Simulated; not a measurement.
# EuHg, r2SCAN: a self-consistent calculation at fixed positions

Program: an electronic-structure code (development build), plane waves with its own PAW datasets. The cell is a known structure type with other elements put in, then strained and with its atoms displaced. It was generated, and needn't be a real material.

## Input

Lengths are in Å, energies in eV and positions fractional. Keys for the starting density, mixing and convergence are left out.

```yaml
crystal:
  lattice:
    - [3.981518, -0.09135, -0.056758]
    - [-0.09135, 3.902675, 0.059207]
    - [-0.056758, 0.059207, 3.962784]
  atoms:
    - { symbol: Eu, position: [0.062433, 0.032235, 0.070679] }
    - { symbol: Hg, position: [0.567274, 0.638008, 0.452927] }
kpoints:
  mp_grid: { grid: [5, 5, 5], shift: [0.5, 0.0, 0.0] }
magnetization:
  spin_polarized: false
scf:
  occupations: { method: fermi_dirac, width: 0.0308 }
  lower_state_search: standard
hamiltonian:
  pseudopotentials: { kind: paw }
  xc: r2scan
basis:
  ecutwfc: 500
```

## Result

- Free energy: -22601.2516 eV per cell, -11300.6258 eV per atom (its zero depends on the PAW datasets)
- Energy extrapolated to zero smearing: -22601.2421 eV per cell
- Valence electrons: 37
- k-points at the start of the run: 63
- Spin: not polarised

Electrons near each atom are the smooth valence density's integral over a sphere (radii in Å: Eu 1.40, Hg 1.40). The spheres may overlap, only waves up to 11 Å⁻¹ are summed, and the values aren't ionic charges.

| Atom | Electrons |
|---|---|
| Eu 1 | 14.69 |
| Hg 2 | 18.67 |

Long-wave Fourier components of the smooth valence density, as its integral over the cell times exp(-iG·r), in electrons:

| h k l | d, Å | Re | Im |
|---|---|---|---|
| 1 0 0 | 3.977 | -2.92 | 1.71 |
| 0 0 1 | 3.960 | -3.87 | -9.51 |
| 0 1 0 | 3.898 | 1.71 | 9.15 |
| 1 -1 0 | 2.850 | 19.7 | 3.42 |
| 1 0 -1 | 2.846 | 18.1 | -7.41 |
| 0 1 1 | 2.820 | 17.2 | -11.9 |
| 1 0 1 | 2.768 | 17.5 | -8.06 |
| 0 1 -1 | 2.739 | 13.1 | -8.42 |
| 1 1 0 | 2.723 | 10.4 | -15.9 |
| 1 -1 -1 | 2.360 | -2.22 | 0.48 |
| 1 -1 1 | 2.269 | -0.92 | -10.5 |
| 1 1 1 | 2.245 | -1.34 | 1.47 |
| 1 1 -1 | 2.242 | 7.22 | 7.97 |
| 2 0 0 | 1.989 | 9.24 | -9.88 |

This state isn't known to be the ground state.
